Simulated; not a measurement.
# K6As2, r2SCAN: a self-consistent calculation at fixed positions

Program: an electronic-structure code (development build), plane waves with its own PAW datasets. The cell is a known structure type with other elements put in, at an estimated volume. It was generated, and needn't be a real material.

## Input

Lengths are in Å, energies in eV and positions fractional. Keys for the starting density, mixing and convergence are left out.

```yaml
crystal:
  lattice:
    - [7.409031, 0.0, 0.0]
    - [-3.704515, 6.41641, 0.0]
    - [0.0, 0.0, 5.980534]
  atoms:
    - { symbol: K, position: [0.833, 0.167, 0.25] }
    - { symbol: K, position: [0.666, 0.833, 0.75] }
    - { symbol: K, position: [0.833, 0.666, 0.25] }
    - { symbol: K, position: [0.167, 0.833, 0.75] }
    - { symbol: K, position: [0.334, 0.167, 0.25] }
    - { symbol: K, position: [0.167, 0.334, 0.75] }
    - { symbol: As, position: [0.3333, 0.6667, 0.25] }
    - { symbol: As, position: [0.6666, 0.3333, 0.75] }
kpoints:
  mp_grid: { grid: [3, 3, 3], shift: [0.0, 0.0, 0.5] }
magnetization:
  spin_polarized: false
scf:
  occupations: { method: fermi_dirac }
  lower_state_search: "off"
hamiltonian:
  pseudopotentials: { kind: paw }
  xc: r2scan
basis:
  ecutwfc: 500
```

## Result

- Free energy: -18986.0042 eV per cell, -2373.2505 eV per atom (its zero depends on the PAW datasets)
- Energy extrapolated to zero smearing: -18985.9552 eV per cell
- Valence electrons: 84
- k-points at the start of the run: 8
- Spin: not polarised

Electrons near each atom are the smooth valence density's integral over a sphere (radii in Å: K 1.40, As 1.40). The spheres may overlap, only waves up to 11 Å⁻¹ are summed, and the values aren't ionic charges.

| Atom | Electrons |
|---|---|
| K 1 | 7.84 |
| K 2 | 7.84 |
| K 3 | 7.84 |
| K 4 | 7.84 |
| K 5 | 7.84 |
| K 6 | 7.84 |
| As 7 | 13.85 |
| As 8 | 13.85 |

Long-wave Fourier components of the smooth valence density, as its integral over the cell times exp(-iG·r), in electrons:

| h k l | d, Å | Re | Im |
|---|---|---|---|
| 0 1 0 | 6.416 | -6.67 | 0.00 |
| 1 0 0 | 6.416 | -6.68 | 0.00 |
| 1 -1 0 | 6.416 | -6.68 | 0.00 |
| 0 1 1 | 4.375 | 10.3 | 0.00 |
| 0 1 -1 | 4.375 | -10.3 | 0.00 |
| 1 0 1 | 4.375 | -10.3 | -0.01 |
| 1 0 -1 | 4.375 | 10.3 | 0.01 |
| 1 -1 1 | 4.375 | 10.3 | 0.01 |
| 1 -1 -1 | 4.375 | -10.3 | -0.01 |
| 1 1 0 | 3.704 | 10.9 | 0.01 |
| 1 -2 0 | 3.704 | 10.9 | 0.01 |
| 2 -1 0 | 3.704 | 10.9 | 0.01 |
| 0 2 0 | 3.208 | -26.5 | 0.00 |
| 2 0 0 | 3.208 | -26.5 | -0.01 |

This state isn't known to be the ground state.
